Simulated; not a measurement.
# ZnS, a composed functional: a self-consistent calculation at fixed positions

Program: an electronic-structure code (development build), plane waves with its own PAW datasets. The cell is a known structure type with other elements put in, then strained and with its atoms displaced. It was generated, and needn't be a real material.

## Input

Lengths are in Å, energies in eV and positions fractional. Keys for the starting density, mixing and convergence are left out.

```yaml
crystal:
  lattice:
    - [0.002436, 2.757441, 2.757095]
    - [2.770845, -0.006741, 2.766272]
    - [2.791828, 2.7876, -0.027724]
  atoms:
    - { symbol: Zn, position: [0.259645, 0.234566, 0.323037] }
    - { symbol: S, position: [0.965069, 0.023049, 0.009591] }
kpoints:
  mp_grid: { grid: [3, 3, 3], shift: [0, 0, 0] }
magnetization:
  spin_polarized: false
scf:
  occupations: { method: fermi_dirac, width: 0.1474 }
hamiltonian:
  pseudopotentials: { kind: paw }
  xc: { exchange: pbe, correlation: pbe, exx: { coeff: 0.298 } }
basis:
  ecutwfc: 420
```

## Result

The hybrid ran on the mesh above. Its free energy and density were then corrected to a 6×6×6 mesh, by adding the change that a PBE run showed between the two meshes.

- Free energy: -4223.6574 eV per cell, -2111.8287 eV per atom (its zero depends on the PAW datasets)
- Valence electrons: 18
- k-points at the start of the run: 14
- Spin: not polarised

Electrons near each atom are the smooth valence density's integral over a sphere (radii in Å: Zn 1.40, S 1.32). The spheres may overlap, only waves up to 11 Å⁻¹ are summed, and the values aren't ionic charges.

| Atom | Electrons |
|---|---|
| Zn 1 | 11.27 |
| S 2 | 5.44 |

Long-wave Fourier components of the smooth valence density, as its integral over the cell times exp(-iG·r), in electrons:

| h k l | d, Å | Re | Im |
|---|---|---|---|
| 0 0 1 | 3.237 | -0.83 | -8.00 |
| 0 1 0 | 3.205 | 3.77 | -9.08 |
| 1 1 1 | 3.194 | 6.50 | 7.96 |
| 1 0 0 | 3.191 | 2.37 | -8.00 |
| 0 1 1 | 2.780 | -5.32 | 2.40 |
| 1 0 1 | 2.776 | -4.76 | 4.39 |
| 1 1 0 | 2.775 | -5.80 | -0.12 |
| 0 1 -1 | 1.976 | 6.14 | 3.34 |
| 1 1 2 | 1.972 | 4.76 | -5.00 |
| 1 0 -1 | 1.971 | 6.54 | 2.67 |
| 1 2 1 | 1.958 | 6.72 | -2.14 |
| 1 -1 0 | 1.956 | 6.91 | -0.78 |
| 2 1 1 | 1.950 | 6.26 | -2.82 |
| 1 0 2 | 1.685 | 4.82 | 3.10 |

This state isn't known to be the ground state.
